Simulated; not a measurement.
# Si4U2Cu4, PBE: a self-consistent calculation at fixed positions

Program: an electronic-structure code (development build), plane waves with its own PAW datasets. The cell matches entry 1534211 of the Crystallography Open Database, at 1.025 times its volume per atom.

## Input

Lengths are in Å, energies in eV and positions fractional. Keys for the starting density, mixing and convergence are left out.

```yaml
crystal:
  lattice:
    - [-2.00689016, 2.00689016, 5.01041982]
    - [2.00689016, -2.00689016, 5.01041982]
    - [4.01378032, 4.01378032, -10.02083965]
  atoms:
    - { symbol: Si, position: [0.382, 0.382, 0.0] }
    - { symbol: Si, position: [0.382, 0.382, 0.5] }
    - { symbol: Si, position: [0.618, 0.618, 0.0] }
    - { symbol: Si, position: [0.618, 0.618, 0.5] }
    - { symbol: U, position: [0.0, 0.0, 0.0] }
    - { symbol: U, position: [0.0, 0.0, 0.5] }
    - { symbol: Cu, position: [0.75, 0.25, 0.25] }
    - { symbol: Cu, position: [0.75, 0.25, 0.75] }
    - { symbol: Cu, position: [0.25, 0.75, 0.25] }
    - { symbol: Cu, position: [0.25, 0.75, 0.75] }
kpoints:
  mp_grid: { grid: [5, 5, 3], shift: [0.0, 0.0, 0.5] }
magnetization:
  spin_polarized: true
scf:
  occupations: { method: fermi_dirac }
hamiltonian:
  pseudopotentials: { kind: paw }
  xc: pbe
basis:
  ecutwfc: 420
```

## Result

- Free energy: -57228.3423 eV per cell, -5722.8342 eV per atom (its zero depends on the PAW datasets)
- Energy extrapolated to zero smearing: -57228.1110 eV per cell
- Valence electrons: 120
- k-points at the start of the run: 24
- Spin: collinear
- Total spin moment of the cell: about 4.8 μB

Electrons near each atom are the smooth valence density's integral over a sphere (radii in Å: Si 1.40, U 1.40, Cu 1.40). The spheres may overlap, only waves up to 11 Å⁻¹ are summed, and the values aren't ionic charges. The spin moments are the program's own, from other spheres that don't overlap.

| Atom | Electrons | Spin moment, μB |
|---|---|---|
| Si 1 | 3.68 | -0.01 |
| Si 2 | 3.68 | -0.01 |
| Si 3 | 3.68 | -0.01 |
| Si 4 | 3.68 | -0.01 |
| U 5 | 10.84 | 2.09 |
| U 6 | 10.84 | 2.09 |
| Cu 7 | 18.78 | 0.01 |
| Cu 8 | 18.78 | 0.01 |
| Cu 9 | 18.78 | 0.01 |
| Cu 10 | 18.78 | 0.01 |

Long-wave Fourier components of the smooth valence density, as the integral over the cell of the density times exp(-iG·r), in electrons:

| h k l | d, Å | Re | Im |
|---|---|---|---|
| 1 1 -2 | 5.010 | -47.9 | 0.00 |
| 0 1 0 | 3.726 | 9.52 | 0.00 |
| 0 1 -2 | 3.726 | 9.52 | 0.00 |
| 1 0 -2 | 3.726 | 9.52 | 0.00 |
| 1 0 0 | 3.726 | 9.52 | 0.00 |
| 0 0 2 | 2.838 | -43.4 | 0.00 |
| 1 -1 0 | 2.838 | -43.4 | 0.00 |
| 1 2 -4 | 2.567 | 9.59 | 0.00 |
| 2 1 -4 | 2.567 | 9.59 | 0.00 |
| 1 2 -2 | 2.567 | 9.59 | 0.00 |
| 2 1 -2 | 2.567 | 9.59 | 0.00 |
| 2 2 -4 | 2.505 | 58.4 | 0.00 |
| 1 1 -4 | 2.470 | 60.1 | 0.00 |
| 0 2 -2 | 2.470 | 60.1 | 0.00 |

This state isn't known to be the ground state. An open f shell has many self-consistent states, and a run often ends in a higher one.
